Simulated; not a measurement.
# Cu4Ge2Te6, r2SCAN: a self-consistent calculation at fixed positions

Program: an electronic-structure code (development build), plane waves with its own PAW datasets. The cell is a known structure type with other elements put in, then strained and with its atoms displaced. It was generated, and needn't be a real material.

## Input

Lengths are in Å, energies in eV and positions fractional. Keys for the starting density, mixing and convergence are left out.

```yaml
crystal:
  lattice:
    - [7.32678, 0.001966, 0.000644]
    - [3.661668, -6.41901, -0.000563]
    - [2.325739, -0.000334, -6.94469]
  atoms:
    - { symbol: Cu, position: [0.928303, 0.128963, 0.494848] }
    - { symbol: Cu, position: [0.072423, 0.861881, 0.004188] }
    - { symbol: Cu, position: [0.288173, 0.476409, 0.518876] }
    - { symbol: Cu, position: [0.749215, 0.49076, 0.001319] }
    - { symbol: Ge, position: [0.61914, 0.81104, 0.464575] }
    - { symbol: Ge, position: [0.410014, 0.210367, 0.987606] }
    - { symbol: Te, position: [0.315472, 0.154317, 0.347633] }
    - { symbol: Te, position: [0.467551, 0.863999, 0.817838] }
    - { symbol: Te, position: [0.621566, 0.528949, 0.370993] }
    - { symbol: Te, position: [0.097698, 0.503821, 0.856874] }
    - { symbol: Te, position: [0.953795, 0.842385, 0.379178] }
    - { symbol: Te, position: [0.795754, 0.171537, 0.881801] }
kpoints:
  mp_grid: { grid: [3, 3, 3], shift: [0.0, 0.0, 0.0] }
magnetization:
  spin_polarized: false
scf:
  occupations: { method: fermi_dirac, width: 0.1277 }
  lower_state_search: "off"
hamiltonian:
  pseudopotentials: { kind: paw }
  xc: r2scan
basis:
  ecutwfc: 500
```

## Result

- Free energy: -77098.8389 eV per cell, -6424.9032 eV per atom (its zero depends on the PAW datasets)
- Energy extrapolated to zero smearing: -77098.8053 eV per cell
- Valence electrons: 200
- k-points at the start of the run: 14
- Spin: not polarised

Electrons near each atom are the smooth valence density's integral over a sphere (radii in Å: Cu 1.40, Ge 1.40, Te 1.40). The spheres may overlap, only waves up to 11 Å⁻¹ are summed, and the values aren't ionic charges.

| Atom | Electrons |
|---|---|
| Cu 1 | 18.51 |
| Cu 2 | 18.40 |
| Cu 3 | 18.50 |
| Cu 4 | 18.57 |
| Ge 5 | 13.35 |
| Ge 6 | 12.95 |
| Te 7 | 14.19 |
| Te 8 | 14.15 |
| Te 9 | 14.35 |
| Te 10 | 14.23 |
| Te 11 | 14.31 |
| Te 12 | 14.26 |

Long-wave Fourier components of the smooth valence density, as the integral over the cell of the density times exp(-iG·r), in electrons:

| h k l | d, Å | Re | Im |
|---|---|---|---|
| 0 0 1 | 6.945 | -2.67 | 1.11 |
| 0 1 0 | 6.420 | -0.19 | -2.23 |
| 1 0 0 | 6.112 | 7.34 | 5.63 |
| 1 1 0 | 6.109 | 9.34 | 2.58 |
| 1 0 1 | 5.396 | 10.7 | 7.29 |
| 1 1 1 | 5.394 | -1.86 | -8.44 |
| 0 1 1 | 4.715 | -0.40 | -5.65 |
| 0 1 -1 | 4.714 | -5.55 | 0.66 |
| 1 0 -1 | 4.060 | 2.88 | 4.52 |
| 1 1 -1 | 4.059 | 3.12 | -4.56 |
| 1 -1 0 | 3.645 | 18.6 | -3.45 |
| 1 2 0 | 3.643 | 15.2 | -0.20 |
| 2 1 1 | 3.597 | -1.79 | -0.32 |
| 1 -1 1 | 3.474 | -67.9 | -89.0 |

This state isn't known to be the ground state.
